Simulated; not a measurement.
# Ga2B2O6TiInAu2, a composed functional: a self-consistent calculation at fixed positions

Program: an electronic-structure code (development build), plane waves with its own PAW datasets. The cell is a stack of two films. It was generated, and needn't be a real material.

## Input

Lengths are in Å, energies in eV and positions fractional. Keys for the starting density, mixing and convergence are left out.

```yaml
crystal:
  lattice:
    - [4.528391, 0.091152, 0.088383]
    - [2.343133, 3.880847, 0.084963]
    - [0.182933, 0.097443, 9.228648]
  atoms:
    - { symbol: Ga, position: [0.52002, 0.393917, 0.430872] }
    - { symbol: Ga, position: [0.200434, 0.063262, 0.183667] }
    - { symbol: B, position: [0.864743, 0.724891, 0.3106] }
    - { symbol: B, position: [0.526824, 0.385012, 0.060856] }
    - { symbol: O, position: [0.165381, 0.424989, 0.310578] }
    - { symbol: O, position: [0.860677, 0.029852, 0.304661] }
    - { symbol: O, position: [0.571747, 0.717421, 0.306455] }
    - { symbol: O, position: [0.23073, 0.692723, 0.061664] }
    - { symbol: O, position: [0.539427, 0.093731, 0.062172] }
    - { symbol: O, position: [0.83686, 0.389514, 0.062777] }
    - { symbol: Ti, position: [0.361365, 0.697279, 0.794932], spin: 1.0 }
    - { symbol: In, position: [0.689721, 0.031245, 0.592809] }
    - { symbol: Au, position: [0.028109, 0.367864, 0.69401] }
    - { symbol: Au, position: [0.701139, 0.025503, 0.89526] }
kpoints:
  mp_grid: { grid: [5, 5, 2], shift: [0.5, 0.5, 0.0] }
magnetization:
  spin_polarized: true
scf:
  occupations: { method: gaussian, width: 0.0252 }
hamiltonian:
  pseudopotentials: { kind: paw }
  xc: { exchange: slater, correlation: pbe }
basis:
  ecutwfc: 420
```

## Result

- Free energy: -44293.4823 eV per cell, -3163.8202 eV per atom (its zero depends on the PAW datasets)
- Energy extrapolated to zero smearing: -44293.4819 eV per cell
- Valence electrons: 131
- k-points at the start of the run: 26
- Spin: collinear
- Total spin moment of the cell: about 0.2 μB

Electrons near each atom are the smooth valence density's integral over a sphere (radii in Å: Ga 1.40, B 1.15, O 0.95, Ti 1.40, In 1.40, Au 1.40). The spheres may overlap, only waves up to 11 Å⁻¹ are summed, and the values aren't ionic charges. The spin moments are the program's own, from other spheres that don't overlap.

| Atom | Electrons | Spin moment, μB |
|---|---|---|
| Ga 1 | 13.13 | 0.00 |
| Ga 2 | 13.24 | 0.00 |
| B 3 | 5.83 | 0.00 |
| B 4 | 6.14 | 0.00 |
| O 5 | 5.94 | 0.00 |
| O 6 | 5.90 | 0.00 |
| O 7 | 5.91 | 0.00 |
| O 8 | 5.85 | 0.00 |
| O 9 | 6.33 | 0.00 |
| O 10 | 5.79 | 0.01 |
| Ti 11 | 10.77 | 0.10 |
| In 12 | 12.08 | 0.00 |
| Au 13 | 17.96 | 0.01 |
| Au 14 | 18.90 | 0.00 |

Long-wave Fourier components of the smooth valence density, as its integral over the cell times exp(-iG·r), in electrons:

| h k l | d, Å | Re | Im |
|---|---|---|---|
| 0 0 1 | 9.222 | 6.33 | 2.33 |
| 0 0 2 | 4.611 | -12.7 | -0.02 |
| 1 1 0 | 3.966 | 1.24 | 10.3 |
| 0 1 0 | 3.832 | 8.14 | -15.6 |
| 1 0 0 | 3.829 | -7.04 | 8.15 |
| 1 1 1 | 3.703 | -5.12 | -8.43 |
| 1 1 -1 | 3.586 | 8.37 | 3.77 |
| 1 0 1 | 3.565 | -8.94 | 0.87 |
| 0 1 1 | 3.564 | 14.3 | 4.44 |
| 0 1 -1 | 3.514 | 13.9 | 7.68 |
| 1 0 -1 | 3.508 | 8.90 | -6.09 |
| 1 1 2 | 3.075 | -8.33 | 34.9 |
| 0 0 3 | 3.074 | 9.07 | -5.04 |
| 1 0 2 | 2.979 | -28.3 | 0.28 |

This state isn't known to be the ground state.
